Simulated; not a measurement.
# La2NiO4, r2SCAN +U: a self-consistent calculation at fixed positions

Program: an electronic-structure code (development build), plane waves with its own PAW datasets. The cell matches entry 2002186 of the Crystallography Open Database, at 1.016 times its volume per atom.

## Input

Lengths are in Å, energies in eV and positions fractional. Keys for the starting density, mixing and convergence are left out.

```yaml
crystal:
  lattice:
    - [-1.94831644, 1.94831644, 6.37525732]
    - [1.94831644, -1.94831644, 6.37525732]
    - [1.94831644, 1.94831644, -6.37525732]
  atoms:
    - { symbol: La, position: [0.3625, 0.3625, 0.0] }
    - { symbol: La, position: [0.6375, 0.6375, 0.0] }
    - { symbol: Ni, position: [0.0, 0.0, 0.0] }
    - { symbol: O, position: [0.5, 0.0, 0.5] }
    - { symbol: O, position: [0.0, 0.5, 0.5] }
    - { symbol: O, position: [0.1797, 0.1797, 0.0] }
    - { symbol: O, position: [0.8203, 0.8203, 0.0] }
kpoints:
  mp_grid: { grid: [5, 5, 6], shift: [0.5, 0.5, 0.0] }
magnetization:
  spin_polarized: true
scf:
  occupations: { method: fermi_dirac }
hamiltonian:
  pseudopotentials: { kind: paw }
  xc: r2scan
  hubbard:
    projectors: all-electron-ortho-atomic
    sites: [{ species: Ni, l: d, u_eff: 2.67 }]
basis:
  ecutwfc: 500
```

## Result

- Free energy: -20658.5977 eV per cell, -2951.2282 eV per atom (its zero depends on the PAW datasets)
- Energy extrapolated to zero smearing: -20658.5961 eV per cell
- Valence electrons: 64
- k-points at the start of the run: 48
- Spin: collinear
- Total spin moment of the cell: about 2.0 μB

Electrons near each atom are the smooth valence density's integral over a sphere (radii in Å: La 1.40, Ni 1.38, O 0.95). The spheres may overlap, only waves up to 11 Å⁻¹ are summed, and the values aren't ionic charges. The spin moments are the program's own, from other spheres that don't overlap.

| Atom | Electrons | Spin moment, μB |
|---|---|---|
| La 1 | 8.15 | 0.00 |
| La 2 | 8.15 | 0.00 |
| Ni 3 | 18.05 | 1.67 |
| O 4 | 5.79 | 0.08 |
| O 5 | 5.79 | 0.08 |
| O 6 | 5.65 | 0.05 |
| O 7 | 5.65 | 0.05 |

Eigenvalues of the Hubbard occupation matrices (spin up; spin down):

- Ni 3 3d: 0.99 0.99 0.99 0.99 0.99; 0.12 0.18 0.99 0.99 0.99

Long-wave Fourier components of the smooth valence density, as its integral over the cell times exp(-iG·r), in electrons:

| h k l | d, Å | Re | Im |
|---|---|---|---|
| 1 1 -1 | 6.375 | 18.2 | 0.00 |
| 0 1 -1 | 3.727 | 11.9 | 0.00 |
| 0 1 0 | 3.727 | 11.9 | 0.00 |
| 1 0 0 | 3.727 | 11.9 | 0.00 |
| 1 0 -1 | 3.727 | 11.9 | 0.00 |
| 2 2 -2 | 3.188 | 13.1 | 0.00 |
| 1 2 -2 | 2.872 | 10.9 | 0.00 |
| 1 2 -1 | 2.872 | 10.9 | 0.00 |
| 2 1 -1 | 2.872 | 10.9 | 0.00 |
| 2 1 -2 | 2.872 | 10.9 | 0.00 |
| 0 0 1 | 2.755 | 19.9 | 0.00 |
| 1 -1 0 | 2.755 | 19.9 | 0.00 |
| 0 2 -1 | 2.529 | -1.75 | 0.00 |
| 1 1 0 | 2.529 | -1.75 | 0.00 |

This state isn't known to be the ground state.
